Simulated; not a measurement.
# S4Nb2, PBE +U: a self-consistent calculation at fixed positions

Program: an electronic-structure code (development build), plane waves with its own PAW datasets. The cell matches entry 1538044 of the Crystallography Open Database, at 1.049 times its volume per atom.

## Input

Lengths are in Å, energies in eV and positions fractional. Keys for the starting density, mixing and convergence are left out.

```yaml
crystal:
  lattice:
    - [1.69197259, -0.97686266, 12.05889695]
    - [-1.69197259, 0.97686266, 6.02944848]
    - [1.69197259, 2.93058798, 0.0]
  atoms:
    - { symbol: S, position: [0.25, 0.25, 0.0] }
    - { symbol: S, position: [0.75, 0.25, 0.5] }
    - { symbol: S, position: [0.25, 0.75, 0.5] }
    - { symbol: S, position: [0.75, 0.75, 0.0] }
    - { symbol: Nb, position: [0.0, 0.0, 0.0] }
    - { symbol: Nb, position: [0.5, 0.0, 0.5] }
kpoints:
  mp_grid: { grid: [3, 6, 5], shift: [0.0, 0.0, 0.0] }
magnetization:
  spin_polarized: false
scf:
  occupations: { method: tetrahedron }
hamiltonian:
  pseudopotentials: { kind: paw }
  xc: pbe
  hubbard:
    projectors: all-electron-ortho-atomic
    sites: [{ species: Nb, l: d, u_eff: 1.51 }]
basis:
  ecutwfc: 420
```

## Result

- Free energy: -12715.2717 eV per cell, -2119.2119 eV per atom (its zero depends on the PAW datasets)
- Valence electrons: 50
- k-points at the start of the run: 30
- Spin: not polarised

Electrons near each atom are the smooth valence density's integral over a sphere (radii in Å: S 1.32, Nb 1.40). The spheres may overlap, only waves up to 11 Å⁻¹ are summed, and the values aren't ionic charges.

| Atom | Electrons |
|---|---|
| S 1 | 5.45 |
| S 2 | 5.45 |
| S 3 | 5.45 |
| S 4 | 5.45 |
| Nb 5 | 11.45 |
| Nb 6 | 11.45 |

Eigenvalues of the Hubbard occupation matrices (for one spin):

- Nb 5 4d: 0.35 0.38 0.38 0.43 0.44
- Nb 6 4d: 0.35 0.38 0.38 0.43 0.44

Long-wave Fourier components of the smooth valence density, as the integral over the cell of the density times exp(-iG·r), in electrons:

| h k l | d, Å | Re | Im |
|---|---|---|---|
| 2 1 0 | 6.029 | 21.4 | 0.00 |
| 4 2 0 | 3.015 | 2.88 | 0.00 |
| 1 0 1 | 2.893 | 12.9 | 0.00 |
| 1 0 -1 | 2.893 | 12.9 | 0.00 |
| 0 1 0 | 2.893 | 12.9 | 0.00 |
| 1 1 1 | 2.788 | 3.18 | 0.00 |
| 1 1 -1 | 2.788 | 3.18 | 0.00 |
| 2 0 0 | 2.788 | 3.17 | 0.00 |
| 3 1 1 | 2.459 | 17.3 | 0.00 |
| 3 1 -1 | 2.459 | 17.3 | 0.00 |
| 2 2 0 | 2.459 | 17.2 | 0.00 |
| 3 2 1 | 2.277 | 9.05 | 0.00 |
| 3 2 -1 | 2.277 | 9.05 | 0.00 |
| 4 1 0 | 2.277 | 9.06 | 0.00 |

This state isn't known to be the ground state.
